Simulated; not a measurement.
# Al2S8P2, PBE: a self-consistent calculation at fixed positions

Program: an electronic-structure code (development build), plane waves with its own PAW datasets. The cell is strained, with displaced atoms. It was generated, and needn't be a real material.

## Input

Lengths are in Å, energies in eV and positions fractional. Keys for the starting density, mixing and convergence are left out.

```yaml
crystal:
  lattice:
    - [5.718387, -0.089436, 0.033303]
    - [-0.090392, 5.963564, -0.022531]
    - [0.053725, -0.035962, 8.913655]
  atoms:
    - { symbol: Al, position: [0.516197, 0.005968, 0.493387] }
    - { symbol: S, position: [0.165509, 0.224681, 0.160269] }
    - { symbol: S, position: [0.817333, 0.746008, 0.135327] }
    - { symbol: S, position: [0.208278, 0.752705, 0.886957] }
    - { symbol: S, position: [0.824199, 0.271297, 0.843819] }
    - { symbol: Al, position: [0.980678, 0.995062, 0.002021] }
    - { symbol: S, position: [0.732484, 0.763634, 0.619729] }
    - { symbol: S, position: [0.226088, 0.156205, 0.639583] }
    - { symbol: S, position: [0.742402, 0.211041, 0.355783] }
    - { symbol: S, position: [0.268791, 0.807285, 0.369746] }
    - { symbol: P, position: [0.967016, 0.456569, 0.017448] }
    - { symbol: P, position: [0.982856, 0.989579, 0.505446] }
kpoints:
  mp_grid: { grid: [3, 3, 2], shift: [0.5, 0.0, 0.5] }
magnetization:
  spin_polarized: false
scf:
  occupations: { method: fermi_dirac }
  lower_state_search: "off"
hamiltonian:
  pseudopotentials: { kind: paw }
  xc: pbe
basis:
  ecutwfc: 420
```

## Result

- Free energy: -9805.9948 eV per cell, -817.1662 eV per atom (its zero depends on the PAW datasets)
- Energy extrapolated to zero smearing: -9805.9909 eV per cell
- Valence electrons: 64
- k-points at the start of the run: 9
- Spin: not polarised

Electrons near each atom are the smooth valence density's integral over a sphere (radii in Å: Al 1.40, S 1.32, P 1.39). The spheres may overlap, only waves up to 11 Å⁻¹ are summed, and the values aren't ionic charges.

| Atom | Electrons |
|---|---|
| Al 1 | 2.89 |
| S 2 | 5.32 |
| S 3 | 5.43 |
| S 4 | 5.24 |
| S 5 | 5.39 |
| Al 6 | 2.75 |
| S 7 | 5.31 |
| S 8 | 5.45 |
| S 9 | 5.29 |
| S 10 | 5.33 |
| P 11 | 4.80 |
| P 12 | 4.81 |

Long-wave Fourier components of the smooth valence density, as the integral over the cell of the density times exp(-iG·r), in electrons:

| h k l | d, Å | Re | Im |
|---|---|---|---|
| 0 0 1 | 8.913 | -0.85 | -1.45 |
| 0 1 0 | 5.961 | 9.96 | 0.25 |
| 1 0 0 | 5.716 | 14.3 | 1.24 |
| 0 1 -1 | 4.973 | -9.60 | 0.02 |
| 0 1 1 | 4.938 | -10.1 | -0.87 |
| 1 0 1 | 4.837 | 7.70 | -0.52 |
| 1 0 -1 | 4.786 | 7.41 | 0.02 |
| 0 0 2 | 4.457 | 3.77 | -0.65 |
| 1 -1 0 | 4.191 | -0.67 | -0.68 |
| 1 1 0 | 4.064 | 1.02 | -5.91 |
| 1 -1 1 | 3.813 | -3.19 | 0.48 |
| 1 -1 -1 | 3.772 | -3.66 | -0.01 |
| 1 1 1 | 3.702 | -0.26 | 0.21 |
| 1 1 -1 | 3.693 | -3.31 | -0.52 |

This state isn't known to be the ground state.
